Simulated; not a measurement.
# Ag2Cu2As4, PBE: a self-consistent calculation at fixed positions

Program: an electronic-structure code (development build), plane waves with its own PAW datasets. The cell is disordered. It was generated, and needn't be a real material.

## Input

Lengths are in Å, energies in eV and positions fractional. Keys for the starting density, mixing and convergence are left out.

```yaml
crystal:
  lattice:
    - [5.645823, -0.875788, 0.325795]
    - [0.703879, 5.108328, 0.411815]
    - [-0.163158, -1.754844, 5.094899]
  atoms:
    - { symbol: Ag, position: [0.188547, 0.428691, 0.274879] }
    - { symbol: Ag, position: [0.978014, 0.914754, 0.039905] }
    - { symbol: Cu, position: [0.824623, 0.951045, 0.560504] }
    - { symbol: Cu, position: [0.700325, 0.406009, 0.411342] }
    - { symbol: As, position: [0.514435, 0.799077, 0.186637] }
    - { symbol: As, position: [0.780816, 0.413523, 0.918414] }
    - { symbol: As, position: [0.367183, 0.69654, 0.729801] }
    - { symbol: As, position: [0.351728, 0.143223, 0.597181] }
kpoints:
  mp_grid: { grid: [3, 4, 4], shift: [0.0, 0.0, 0.0] }
magnetization:
  spin_polarized: false
scf:
  occupations: { method: fermi_dirac }
  lower_state_search: "off"
hamiltonian:
  pseudopotentials: { kind: paw }
  xc: pbe
basis:
  ecutwfc: 420
```

## Result

- Free energy: -47852.9548 eV per cell, -5981.6194 eV per atom (its zero depends on the PAW datasets)
- Energy extrapolated to zero smearing: -47852.8984 eV per cell
- Valence electrons: 136
- k-points at the start of the run: 26
- Spin: not polarised

Electrons near each atom are the smooth valence density's integral over a sphere (radii in Å: Ag 1.40, Cu 1.40, As 1.40). The spheres may overlap, only waves up to 11 Å⁻¹ are summed, and the values aren't ionic charges.

| Atom | Electrons |
|---|---|
| Ag 1 | 17.98 |
| Ag 2 | 17.98 |
| Cu 3 | 18.22 |
| Cu 4 | 18.33 |
| As 5 | 14.01 |
| As 6 | 13.86 |
| As 7 | 13.98 |
| As 8 | 13.93 |

Long-wave Fourier components of the smooth valence density, as its integral over the cell times exp(-iG·r), in electrons:

| h k l | d, Å | Re | Im |
|---|---|---|---|
| 1 0 0 | 5.707 | -1.77 | 12.8 |
| 0 0 1 | 5.206 | -13.2 | -8.37 |
| 0 1 0 | 5.008 | -1.90 | 4.47 |
| 0 1 -1 | 4.167 | 2.33 | 1.65 |
| 1 0 1 | 3.994 | 13.9 | -6.90 |
| 1 1 0 | 3.776 | 14.1 | -1.35 |
| 1 -1 0 | 3.752 | 8.35 | 6.59 |
| 1 0 -1 | 3.713 | 15.4 | 0.29 |
| 1 -1 1 | 3.454 | 7.55 | -3.22 |
| 1 1 -1 | 3.283 | 7.71 | -21.8 |
| 0 1 1 | 3.228 | -4.63 | 28.8 |
| 1 1 1 | 2.871 | 7.54 | -0.24 |
| 2 0 0 | 2.853 | -20.1 | 18.7 |
| 1 -1 -1 | 2.752 | -11.8 | 1.86 |

This state isn't known to be the ground state.
